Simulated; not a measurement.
# Sc4Sn8, r2SCAN: a self-consistent calculation at fixed positions

Program: an electronic-structure code (development build), plane waves with its own PAW datasets. The cell is strained, with displaced atoms. It was generated, and needn't be a real material.

## Input

Lengths are in Å, energies in eV and positions fractional. Keys for the starting density, mixing and convergence are left out.

```yaml
crystal:
  lattice:
    - [-0.087967, 4.144642, -0.111633]
    - [4.272248, -0.087967, 0.115994]
    - [1.666869, 2.437619, -14.497857]
  atoms:
    - { symbol: Sc, position: [0.468238, 0.215562, 0.601701] }
    - { symbol: Sc, position: [0.194359, 0.441834, 0.099616] }
    - { symbol: Sc, position: [0.568902, 0.797101, 0.405969] }
    - { symbol: Sc, position: [0.817323, 0.611632, 0.917828] }
    - { symbol: Sn, position: [0.286211, 0.055423, 0.946939] }
    - { symbol: Sn, position: [0.052931, 0.255763, 0.444377] }
    - { symbol: Sn, position: [0.696416, 0.983593, 0.078894] }
    - { symbol: Sn, position: [0.010364, 0.749557, 0.556062] }
    - { symbol: Sn, position: [0.598468, 0.383563, 0.253709] }
    - { symbol: Sn, position: [0.422747, 0.633076, 0.74797] }
    - { symbol: Sn, position: [0.858361, 0.1257, 0.737838] }
    - { symbol: Sn, position: [0.131819, 0.899374, 0.25372] }
kpoints:
  mp_grid: { grid: [5, 4, 2], shift: [0.5, 0.0, 0.5] }
magnetization:
  spin_polarized: false
scf:
  occupations: { method: fermi_dirac }
  lower_state_search: "off"
hamiltonian:
  pseudopotentials: { kind: paw }
  xc: r2scan
basis:
  ecutwfc: 500
```

## Result

- Free energy: -56874.6099 eV per cell, -4739.5508 eV per atom (its zero depends on the PAW datasets)
- Energy extrapolated to zero smearing: -56874.5224 eV per cell
- Valence electrons: 156
- k-points at the start of the run: 20
- Spin: not polarised

Electrons near each atom are the smooth valence density's integral over a sphere (radii in Å: Sc 1.40, Sn 1.40). The spheres may overlap, only waves up to 11 Å⁻¹ are summed, and the values aren't ionic charges.

| Atom | Electrons |
|---|---|
| Sc 1 | 9.67 |
| Sc 2 | 9.65 |
| Sc 3 | 9.63 |
| Sc 4 | 9.52 |
| Sn 5 | 12.49 |
| Sn 6 | 12.55 |
| Sn 7 | 12.50 |
| Sn 8 | 12.55 |
| Sn 9 | 12.41 |
| Sn 10 | 12.40 |
| Sn 11 | 12.42 |
| Sn 12 | 12.41 |

Long-wave Fourier components of the smooth valence density, as the integral over the cell of the density times exp(-iG·r), in electrons:

| h k l | d, Å | Re | Im |
|---|---|---|---|
| 0 0 1 | 14.468 | -2.07 | -2.57 |
| 0 0 2 | 7.234 | 0.51 | -5.05 |
| 0 0 3 | 4.823 | 2.69 | -1.37 |
| 0 1 0 | 4.253 | 11.1 | -0.81 |
| 0 1 1 | 4.186 | 1.52 | -0.61 |
| 1 0 1 | 4.127 | -9.78 | 0.23 |
| 1 0 0 | 4.065 | 1.11 | -1.27 |
| 0 1 -1 | 3.982 | 5.20 | 0.91 |
| 1 0 2 | 3.878 | 12.0 | -3.60 |
| 0 1 2 | 3.824 | 1.71 | -0.69 |
| 1 0 -1 | 3.731 | -3.85 | 1.72 |
| 0 0 4 | 3.617 | 18.2 | 5.23 |
| 0 1 -2 | 3.526 | 12.7 | 1.67 |
| 1 0 3 | 3.454 | -3.90 | 4.62 |

This state isn't known to be the ground state.
